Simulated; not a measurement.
# Fe6Al4P6, r2SCAN: a self-consistent calculation at fixed positions

Program: an electronic-structure code (development build), plane waves with its own PAW datasets. The cell is a known structure type with other elements put in, then strained and with its atoms displaced. It was generated, and needn't be a real material.

## Input

Lengths are in Å, energies in eV and positions fractional. Keys for the starting density, mixing and convergence are left out.

```yaml
crystal:
  lattice:
    - [4.542478, -0.042663, -0.088538]
    - [-1.260848, 5.993623, 0.044337]
    - [-2.123982, -1.80568, 7.167964]
  atoms:
    - { symbol: Fe, position: [0.092145, 0.318651, 0.418041] }
    - { symbol: Fe, position: [0.004582, 0.712923, 0.652811] }
    - { symbol: Fe, position: [0.153626, 0.357201, 0.075247] }
    - { symbol: Fe, position: [0.883862, 0.653343, 0.926654] }
    - { symbol: Fe, position: [0.287037, 0.98498, 0.20718] }
    - { symbol: Fe, position: [0.710707, 0.005185, 0.805316] }
    - { symbol: Al, position: [0.043656, 0.649794, 0.276504] }
    - { symbol: Al, position: [0.882454, 0.291864, 0.687182] }
    - { symbol: Al, position: [0.3962, 0.647028, 0.027788] }
    - { symbol: Al, position: [0.564345, 0.292822, 0.950844] }
    - { symbol: P, position: [0.28526, 0.033293, 0.565265] }
    - { symbol: P, position: [0.791531, 0.984152, 0.457915] }
    - { symbol: P, position: [0.551299, 0.446671, 0.310828] }
    - { symbol: P, position: [0.42946, 0.535144, 0.639744] }
    - { symbol: P, position: [0.743097, 0.03132, 0.080602] }
    - { symbol: P, position: [0.141858, 0.990318, 0.895997] }
kpoints:
  mp_grid: { grid: [4, 3, 3], shift: [0.5, 0.5, 0.5] }
magnetization:
  spin_polarized: false
scf:
  occupations: { method: fermi_dirac }
  lower_state_search: "off"
hamiltonian:
  pseudopotentials: { kind: paw }
  xc: r2scan
basis:
  ecutwfc: 500
```

## Result

- Free energy: -33626.1524 eV per cell, -2101.6345 eV per atom (its zero depends on the PAW datasets)
- Energy extrapolated to zero smearing: -33625.9340 eV per cell
- Valence electrons: 138
- k-points at the start of the run: 18
- Spin: not polarised

Electrons near each atom are the smooth valence density's integral over a sphere (radii in Å: Fe 1.40, Al 1.40, P 1.39). The spheres may overlap, only waves up to 11 Å⁻¹ are summed, and the values aren't ionic charges.

| Atom | Electrons |
|---|---|
| Fe 1 | 16.49 |
| Fe 2 | 16.19 |
| Fe 3 | 16.84 |
| Fe 4 | 16.47 |
| Fe 5 | 16.10 |
| Fe 6 | 17.13 |
| Al 7 | 2.48 |
| Al 8 | 2.68 |
| Al 9 | 3.06 |
| Al 10 | 3.10 |
| P 11 | 5.09 |
| P 12 | 5.08 |
| P 13 | 4.96 |
| P 14 | 5.12 |
| P 15 | 5.30 |
| P 16 | 6.08 |

Long-wave Fourier components of the smooth valence density, as its integral over the cell times exp(-iG·r), in electrons:

| h k l | d, Å | Re | Im |
|---|---|---|---|
| 0 0 1 | 7.131 | 12.4 | 4.97 |
| 0 1 0 | 5.799 | 6.49 | 0.45 |
| 0 1 -1 | 5.161 | 26.1 | 1.67 |
| 1 0 -1 | 4.294 | 29.7 | -0.85 |
| 1 0 0 | 4.172 | 32.2 | -9.31 |
| 0 1 1 | 4.040 | -21.4 | 5.77 |
| 1 -1 0 | 3.950 | 0.17 | 0.31 |
| 1 -1 -1 | 3.708 | -4.44 | 0.01 |
| 0 0 2 | 3.566 | 0.42 | -0.68 |
| 0 1 -2 | 3.436 | -29.3 | -11.3 |
| 1 0 -2 | 3.327 | 38.8 | -3.46 |
| 1 -1 1 | 3.248 | 5.63 | -6.55 |
| 1 1 -1 | 3.241 | 20.9 | 0.50 |
| 1 0 1 | 3.162 | -31.3 | 11.8 |

This state isn't known to be the ground state.
